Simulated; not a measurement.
# F12K2Nb2, PBE: a self-consistent calculation at fixed positions

Program: an electronic-structure code (development build), plane waves with its own PAW datasets. The cell matches entry 2310528 of the Crystallography Open Database, at 1.001 times its volume per atom.

## Input

Lengths are in Å, energies in eV and positions fractional. Keys for the starting density, mixing and convergence are left out.

```yaml
crystal:
  lattice:
    - [5.181279, 0.0, 0.0]
    - [0.0, 5.181279, 0.0]
    - [0.0, 0.0, 10.052481]
  atoms:
    - { symbol: F, position: [0.28, 0.13, 0.11] }
    - { symbol: F, position: [0.13, 0.72, 0.89] }
    - { symbol: F, position: [0.72, 0.87, 0.11] }
    - { symbol: F, position: [0.87, 0.28, 0.89] }
    - { symbol: F, position: [0.72, 0.13, 0.61] }
    - { symbol: F, position: [0.87, 0.72, 0.39] }
    - { symbol: F, position: [0.28, 0.87, 0.61] }
    - { symbol: F, position: [0.13, 0.28, 0.39] }
    - { symbol: F, position: [0.29, 0.71, 0.25] }
    - { symbol: F, position: [0.71, 0.71, 0.75] }
    - { symbol: F, position: [0.71, 0.29, 0.25] }
    - { symbol: F, position: [0.29, 0.29, 0.75] }
    - { symbol: K, position: [0.5, 0.5, 0.0] }
    - { symbol: K, position: [0.5, 0.5, 0.5] }
    - { symbol: Nb, position: [0.0, 0.0, 0.25] }
    - { symbol: Nb, position: [0.0, 0.0, 0.75] }
kpoints:
  mp_grid: { grid: [4, 4, 2], shift: [0.0, 0.0, 0.0] }
magnetization:
  spin_polarized: false
scf:
  occupations: { method: fermi_dirac }
  lower_state_search: "off"
hamiltonian:
  pseudopotentials: { kind: paw }
  xc: pbe
basis:
  ecutwfc: 420
```

## Result

- Free energy: -21891.2763 eV per cell, -1368.2048 eV per atom (its zero depends on the PAW datasets)
- Energy extrapolated to zero smearing: -21891.2763 eV per cell
- Valence electrons: 128
- k-points at the start of the run: 12
- Spin: not polarised

Electrons near each atom are the smooth valence density's integral over a sphere (radii in Å: F 0.96, K 1.40, Nb 1.40). The spheres may overlap, only waves up to 11 Å⁻¹ are summed, and the values aren't ionic charges.

| Atom | Electrons |
|---|---|
| F 1 | 6.62 |
| F 2 | 6.62 |
| F 3 | 6.62 |
| F 4 | 6.62 |
| F 5 | 6.62 |
| F 6 | 6.62 |
| F 7 | 6.62 |
| F 8 | 6.62 |
| F 9 | 6.62 |
| F 10 | 6.62 |
| F 11 | 6.62 |
| F 12 | 6.62 |
| K 13 | 7.87 |
| K 14 | 7.87 |
| Nb 15 | 10.84 |
| Nb 16 | 10.84 |

Long-wave Fourier components of the smooth valence density, as its integral over the cell times exp(-iG·r), in electrons:

| h k l | d, Å | Re | Im |
|---|---|---|---|
| 0 1 0 | 5.181 | 11.4 | 0.00 |
| 1 0 0 | 5.181 | 11.4 | 0.00 |
| 0 0 2 | 5.026 | -21.2 | 0.00 |
| 1 1 0 | 3.664 | 22.6 | 0.00 |
| 1 -1 0 | 3.664 | 22.6 | 0.00 |
| 0 1 2 | 3.608 | -18.8 | -20.4 |
| 0 1 -2 | 3.608 | -18.8 | 20.4 |
| 1 0 2 | 3.608 | -18.8 | 20.4 |
| 1 0 -2 | 3.608 | -18.8 | -20.4 |
| 1 1 1 | 3.442 | 0.00 | -0.63 |
| 1 1 -1 | 3.442 | 0.00 | 0.63 |
| 1 -1 1 | 3.442 | 0.00 | 0.63 |
| 1 -1 -1 | 3.442 | 0.00 | -0.63 |
| 1 1 2 | 2.961 | -5.05 | 0.00 |

This state isn't known to be the ground state.
